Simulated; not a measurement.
# Er4Se8Ag4, PBE: a self-consistent calculation at fixed positions

Program: an electronic-structure code (development build), plane waves with its own PAW datasets. The cell matches entry 1509310 of the Crystallography Open Database, at 1.045 times its volume per atom.

## Input

Lengths are in Å, energies in eV and positions fractional. Keys for the starting density, mixing and convergence are left out.

```yaml
crystal:
  lattice:
    - [6.971084, 0.0, 0.0]
    - [0.0, 13.992903, 0.0]
    - [0.0, 0.0, 4.231356]
  atoms:
    - { symbol: Er, position: [0.2897, 0.1293, 0.231] }
    - { symbol: Er, position: [0.2103, 0.8707, 0.731] }
    - { symbol: Er, position: [0.7897, 0.3707, 0.769] }
    - { symbol: Er, position: [0.7103, 0.6293, 0.269] }
    - { symbol: Se, position: [0.4849, 0.0268, 0.7319] }
    - { symbol: Se, position: [0.0151, 0.9732, 0.2319] }
    - { symbol: Se, position: [0.9849, 0.4732, 0.2681] }
    - { symbol: Se, position: [0.5151, 0.5268, 0.7681] }
    - { symbol: Se, position: [0.0888, 0.228, 0.7366] }
    - { symbol: Se, position: [0.4112, 0.772, 0.2366] }
    - { symbol: Se, position: [0.5888, 0.272, 0.2634] }
    - { symbol: Se, position: [0.9112, 0.728, 0.7634] }
    - { symbol: Ag, position: [0.295, 0.3783, 0.0002] }
    - { symbol: Ag, position: [0.205, 0.6217, 0.5002] }
    - { symbol: Ag, position: [0.795, 0.1217, 0.9998] }
    - { symbol: Ag, position: [0.705, 0.8783, 0.4998] }
kpoints:
  mp_grid: { grid: [3, 2, 4], shift: [0.0, 0.5, 0.5] }
magnetization:
  spin_polarized: false
scf:
  occupations: { method: fermi_dirac }
  lower_state_search: "off"
hamiltonian:
  pseudopotentials: { kind: paw }
  xc: pbe
basis:
  ecutwfc: 420
```

## Result

- Free energy: -122476.3392 eV per cell, -7654.7712 eV per atom (its zero depends on the PAW datasets)
- Energy extrapolated to zero smearing: -122475.1678 eV per cell
- Valence electrons: 292
- k-points at the start of the run: 4
- Spin: not polarised

Electrons near each atom are the smooth valence density's integral over a sphere (radii in Å: Er 1.40, Se 1.40, Ag 1.40). The spheres may overlap, only waves up to 11 Å⁻¹ are summed, and the values aren't ionic charges.

| Atom | Electrons |
|---|---|
| Er 1 | 19.91 |
| Er 2 | 19.91 |
| Er 3 | 19.91 |
| Er 4 | 19.91 |
| Se 5 | 15.04 |
| Se 6 | 15.04 |
| Se 7 | 15.04 |
| Se 8 | 15.04 |
| Se 9 | 15.05 |
| Se 10 | 15.05 |
| Se 11 | 15.05 |
| Se 12 | 15.05 |
| Ag 13 | 17.90 |
| Ag 14 | 17.90 |
| Ag 15 | 17.90 |
| Ag 16 | 17.90 |

Long-wave Fourier components of the smooth valence density, as its integral over the cell times exp(-iG·r), in electrons:

| h k l | d, Å | Re | Im |
|---|---|---|---|
| 0 2 0 | 6.997 | -2.45 | 0.00 |
| 1 1 0 | 6.240 | 0.00 | -14.2 |
| 1 -1 0 | 6.240 | 0.00 | -14.2 |
| 1 2 0 | 4.938 | 0.00 | 5.41 |
| 1 -2 0 | 4.938 | 0.00 | -5.41 |
| 0 1 1 | 4.050 | 0.00 | -42.0 |
| 0 1 -1 | 4.050 | 0.00 | -42.0 |
| 1 3 0 | 3.877 | 0.00 | 18.4 |
| 1 -3 0 | 3.877 | 0.00 | 18.4 |
| 0 2 1 | 3.621 | -34.7 | 0.00 |
| 0 2 -1 | 3.621 | 34.7 | 0.00 |
| 1 0 1 | 3.617 | 0.00 | 8.82 |
| 1 0 -1 | 3.617 | 0.00 | -8.82 |
| 1 1 1 | 3.502 | 14.8 | 18.6 |

This state isn't known to be the ground state.
